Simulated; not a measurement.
# Br2Zr, a composed functional: a self-consistent calculation at fixed positions

Program: an electronic-structure code (development build), plane waves with its own PAW datasets. The cell is a known structure type with other elements put in, at an estimated volume. It was generated, and needn't be a real material.

## Input

Lengths are in Å, energies in eV and positions fractional. Keys for the starting density, mixing and convergence are left out.

```yaml
crystal:
  lattice:
    - [3.507908, 0.0, 0.0]
    - [-1.753954, 3.03794, 0.0]
    - [-1.753954, 1.012647, 6.700499]
  atoms:
    - { symbol: Br, position: [0.421, 0.579, 0.263] }
    - { symbol: Zr, position: [0.0, 0.0, 0.0] }
    - { symbol: Br, position: [0.246, 0.754, 0.738] }
kpoints:
  mp_grid: { grid: [6, 6, 3], shift: [0.0, 0.0, 0.0] }
magnetization:
  spin_polarized: false
scf:
  occupations: { method: gaussian, width: 0.1795 }
  lower_state_search: "off"
hamiltonian:
  pseudopotentials: { kind: paw }
  xc: { exchange: slater, correlation: lda }
basis:
  ecutwfc: 420
```

## Result

- Free energy: -9469.3934 eV per cell, -3156.4645 eV per atom (its zero depends on the PAW datasets)
- Energy extrapolated to zero smearing: -9469.3934 eV per cell
- Valence electrons: 26
- k-points at the start of the run: 34
- Spin: not polarised

Electrons near each atom are the smooth valence density's integral over a sphere (radii in Å: Br 1.40, Zr 1.40). The spheres may overlap, only waves up to 11 Å⁻¹ are summed, and the values aren't ionic charges.

| Atom | Electrons |
|---|---|
| Br 1 | 6.20 |
| Zr 2 | 10.17 |
| Br 3 | 6.21 |

Long-wave Fourier components of the smooth valence density, as the integral over the cell of the density times exp(-iG·r), in electrons:

| h k l | d, Å | Re | Im |
|---|---|---|---|
| 0 0 1 | 6.700 | 9.26 | 0.00 |
| 0 0 2 | 3.350 | 0.03 | 0.04 |
| 1 0 0 | 3.004 | 3.47 | -4.14 |
| 0 1 0 | 3.004 | 3.47 | 4.14 |
| 1 -1 -1 | 3.004 | 3.47 | 4.14 |
| 0 1 1 | 2.908 | 4.45 | 2.06 |
| 1 0 -1 | 2.908 | 4.45 | -2.06 |
| 1 -1 0 | 2.908 | 4.45 | 2.06 |
| 1 0 1 | 2.600 | 6.10 | 2.16 |
| 1 -1 -2 | 2.600 | 6.10 | -2.16 |
| 0 1 -1 | 2.600 | 6.10 | -2.16 |
| 0 1 2 | 2.424 | 5.96 | -2.79 |
| 1 0 -2 | 2.424 | 5.96 | 2.79 |
| 1 -1 1 | 2.424 | 5.96 | -2.79 |

This state isn't known to be the ground state.
